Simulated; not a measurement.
# ErKS2, a composed functional: a self-consistent calculation at fixed positions

Program: an electronic-structure code (development build), plane waves with its own PAW datasets. The cell is a known structure type with other elements put in, at an estimated volume. It was generated, and needn't be a real material.

## Input

Lengths are in Å, energies in eV and positions fractional. Keys for the starting density, mixing and convergence are left out.

```yaml
crystal:
  lattice:
    - [2.03661, 3.527511, 0.0]
    - [-2.03661, 3.527511, 0.0]
    - [0.0, -2.351674, 7.089716]
  atoms:
    - { symbol: Er, position: [0.5, 0.5, 0.5], spin: 3.0 }
    - { symbol: K, position: [0.0, 0.0, 0.0] }
    - { symbol: S, position: [0.23618, 0.23618, 0.70854] }
    - { symbol: S, position: [0.76382, 0.76382, 0.29146] }
kpoints:
  mp_grid: { grid: [5, 5, 3], shift: [0, 0, 0] }
magnetization:
  spin_polarized: true
scf:
  occupations: { method: fermi_dirac }
hamiltonian:
  pseudopotentials: { kind: paw }
  xc: { exchange: pbe, correlation: pbe, exx: { coeff: 0.105 } }
basis:
  ecutwfc: 420
```

## Result

- Free energy: -15436.7584 eV per cell, -3859.1896 eV per atom (its zero depends on the PAW datasets)
- Energy extrapolated to zero smearing: -15436.7583 eV per cell
- Valence electrons: 43
- k-points at the start of the run: 24
- Spin: collinear
- Total spin moment of the cell: about 3.0 μB

Electrons near each atom are the smooth valence density's integral over a sphere (radii in Å: Er 1.40, K 1.40, S 1.32). The spheres may overlap, only waves up to 11 Å⁻¹ are summed, and the values aren't ionic charges. The spin moments are the program's own, from other spheres that don't overlap.

| Atom | Electrons | Spin moment, μB |
|---|---|---|
| Er 1 | 19.72 | 2.94 |
| K 2 | 7.88 | 0.00 |
| S 3 | 5.40 | 0.01 |
| S 4 | 5.40 | 0.01 |

Long-wave Fourier components of the smooth valence density, as its integral over the cell times exp(-iG·r), in electrons:

| h k l | d, Å | Re | Im |
|---|---|---|---|
| 0 0 1 | 7.090 | -14.8 | 0.00 |
| 0 0 2 | 3.545 | 15.6 | 0.00 |
| 0 1 0 | 3.480 | -9.30 | 0.00 |
| 1 0 0 | 3.480 | -9.30 | 0.00 |
| 1 1 -1 | 3.480 | -9.29 | 0.00 |
| 0 1 -1 | 3.348 | 14.5 | 0.00 |
| 1 0 -1 | 3.348 | 14.5 | 0.00 |
| 1 1 0 | 3.348 | 14.5 | 0.00 |
| 0 1 1 | 2.939 | 24.0 | 0.00 |
| 1 0 1 | 2.939 | 24.0 | 0.00 |
| 1 1 -2 | 2.939 | 24.0 | 0.00 |
| 0 1 -2 | 2.715 | -6.95 | 0.00 |
| 1 0 -2 | 2.715 | -6.95 | 0.00 |
| 1 1 1 | 2.715 | -6.94 | 0.00 |

This state isn't known to be the ground state. An open f shell has many self-consistent states, and a run often ends in a higher one.
